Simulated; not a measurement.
# Pd5I2Al, r2SCAN with spin-orbit coupling: a self-consistent calculation at fixed positions

Program: an electronic-structure code (development build), plane waves with its own PAW datasets. The cell is strained, with displaced atoms. It was generated, and needn't be a real material.

## Input

Lengths are in Å, energies in eV and positions fractional. Keys for the starting density, mixing and convergence are left out.

```yaml
crystal:
  lattice:
    - [0.00053, 4.037962, 5.3e-05]
    - [4.039503, 0.00053, -0.004143]
    - [2.030014, 2.019117, -9.806209]
  atoms:
    - { symbol: Pd, position: [0.99171, 0.971715, 0.9931] }
    - { symbol: I, position: [0.174783, 0.168612, 0.644379] }
    - { symbol: I, position: [0.829167, 0.798615, 0.370257] }
    - { symbol: Pd, position: [0.622594, 0.101856, 0.821298] }
    - { symbol: Pd, position: [0.073556, 0.62005, 0.814597] }
    - { symbol: Pd, position: [0.392443, 0.909348, 0.192817] }
    - { symbol: Pd, position: [0.917576, 0.412302, 0.18341] }
    - { symbol: Al, position: [0.479275, 0.488023, 0.00881] }
kpoints:
  mp_grid: { grid: [5, 5, 2], shift: [0.0, 0.0, 0.5] }
magnetization:
  noncollinear: true
  spin_orbit: true
scf:
  occupations: { method: fermi_dirac }
hamiltonian:
  pseudopotentials: { kind: paw_fr }
  xc: r2scan
basis:
  ecutwfc: 500
```

## Result

- Free energy: -50467.3991 eV per cell, -6308.4249 eV per atom (its zero depends on the PAW datasets)
- Energy extrapolated to zero smearing: -50467.3568 eV per cell
- Valence electrons: 127
- k-points at the start of the run: 25
- Spin: spinor wavefunctions, with every site's spin moment under 0.01 μB

Electrons near each atom are the smooth valence density's integral over a sphere (radii in Å: Pd 1.40, I 1.40, Al 1.40). The spheres may overlap, only waves up to 11 Å⁻¹ are summed, and the values aren't ionic charges.

| Atom | Electrons |
|---|---|
| Pd 1 | 17.51 |
| I 2 | 15.24 |
| I 3 | 15.19 |
| Pd 4 | 17.53 |
| Pd 5 | 17.53 |
| Pd 6 | 17.42 |
| Pd 7 | 17.43 |
| Al 8 | 2.13 |

Long-wave Fourier components of the smooth valence density, as its integral over the cell times exp(-iG·r), in electrons:

| h k l | d, Å | Re | Im |
|---|---|---|---|
| 0 0 1 | 9.804 | 26.2 | 1.04 |
| 0 0 2 | 4.902 | -28.8 | 3.11 |
| 0 1 1 | 3.958 | 22.3 | 4.09 |
| 1 0 0 | 3.955 | 27.8 | 2.11 |
| 1 0 1 | 3.955 | 18.4 | 3.73 |
| 0 1 0 | 3.955 | 23.1 | 4.82 |
| 0 1 2 | 3.439 | -11.7 | 3.44 |
| 1 0 -1 | 3.435 | -3.61 | -0.83 |
| 1 0 2 | 3.435 | -14.6 | 3.57 |
| 0 1 -1 | 3.433 | -8.20 | -2.24 |
| 0 0 3 | 3.268 | -15.4 | 1.57 |
| 1 1 1 | 2.856 | -13.9 | 8.29 |
| 1 -1 0 | 2.855 | -13.6 | -6.20 |
| 0 1 3 | 2.817 | 25.7 | 4.71 |

This state isn't known to be the ground state.
